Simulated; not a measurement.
# LaSi2Co2, PBE: a self-consistent calculation at fixed positions

Program: an electronic-structure code (development build), plane waves with its own PAW datasets. The cell is strained, with displaced atoms. It was generated, and needn't be a real material.

## Input

Lengths are in Å, energies in eV and positions fractional. Keys for the starting density, mixing and convergence are left out.

```yaml
crystal:
  lattice:
    - [-0.034088, 3.999536, 0.077278]
    - [4.007447, -0.034088, 0.046457]
    - [1.928406, 1.88579, -4.964432]
  atoms:
    - { symbol: La, position: [0.99891, 0.998155, 0.989628] }
    - { symbol: Si, position: [0.374155, 0.378083, 0.246561] }
    - { symbol: Si, position: [0.614484, 0.612917, 0.76991] }
    - { symbol: Co, position: [0.764359, 0.248774, 0.507288] }
    - { symbol: Co, position: [0.275907, 0.772706, 0.491281] }
kpoints:
  mp_grid: { grid: [5, 5, 4], shift: [0.0, 0.0, 0.5] }
magnetization:
  spin_polarized: false
scf:
  occupations: { method: fermi_dirac }
  lower_state_search: "off"
hamiltonian:
  pseudopotentials: { kind: paw }
  xc: pbe
basis:
  ecutwfc: 420
```

## Result

- Free energy: -17777.1729 eV per cell, -3555.4346 eV per atom (its zero depends on the PAW datasets)
- Energy extrapolated to zero smearing: -17777.1109 eV per cell
- Valence electrons: 53
- k-points at the start of the run: 50
- Spin: not polarised

Electrons near each atom are the smooth valence density's integral over a sphere (radii in Å: La 1.40, Si 1.40, Co 1.39). The spheres may overlap, only waves up to 11 Å⁻¹ are summed, and the values aren't ionic charges.

| Atom | Electrons |
|---|---|
| La 1 | 8.35 |
| Si 2 | 3.72 |
| Si 3 | 3.69 |
| Co 4 | 16.78 |
| Co 5 | 16.79 |

Long-wave Fourier components of the smooth valence density, as its integral over the cell times exp(-iG·r), in electrons:

| h k l | d, Å | Re | Im |
|---|---|---|---|
| 0 0 1 | 5.022 | -22.5 | 0.33 |
| 1 0 0 | 3.764 | 1.97 | 0.08 |
| 0 1 0 | 3.752 | 5.04 | -0.15 |
| 0 1 1 | 3.691 | 2.25 | 0.52 |
| 1 0 1 | 3.665 | 2.49 | 0.48 |
| 1 -1 0 | 2.855 | -19.0 | 1.46 |
| 1 1 1 | 2.805 | -18.6 | 4.92 |
| 1 0 -1 | 2.617 | 5.93 | -0.35 |
| 0 1 -1 | 2.600 | 0.91 | 0.13 |
| 0 1 2 | 2.540 | 2.98 | 0.39 |
| 1 0 2 | 2.519 | 4.92 | 0.17 |
| 0 0 2 | 2.511 | 24.1 | 0.69 |
| 1 1 0 | 2.496 | 24.8 | -4.30 |
| 1 -1 -1 | 2.494 | 25.3 | -1.62 |

This state isn't known to be the ground state.
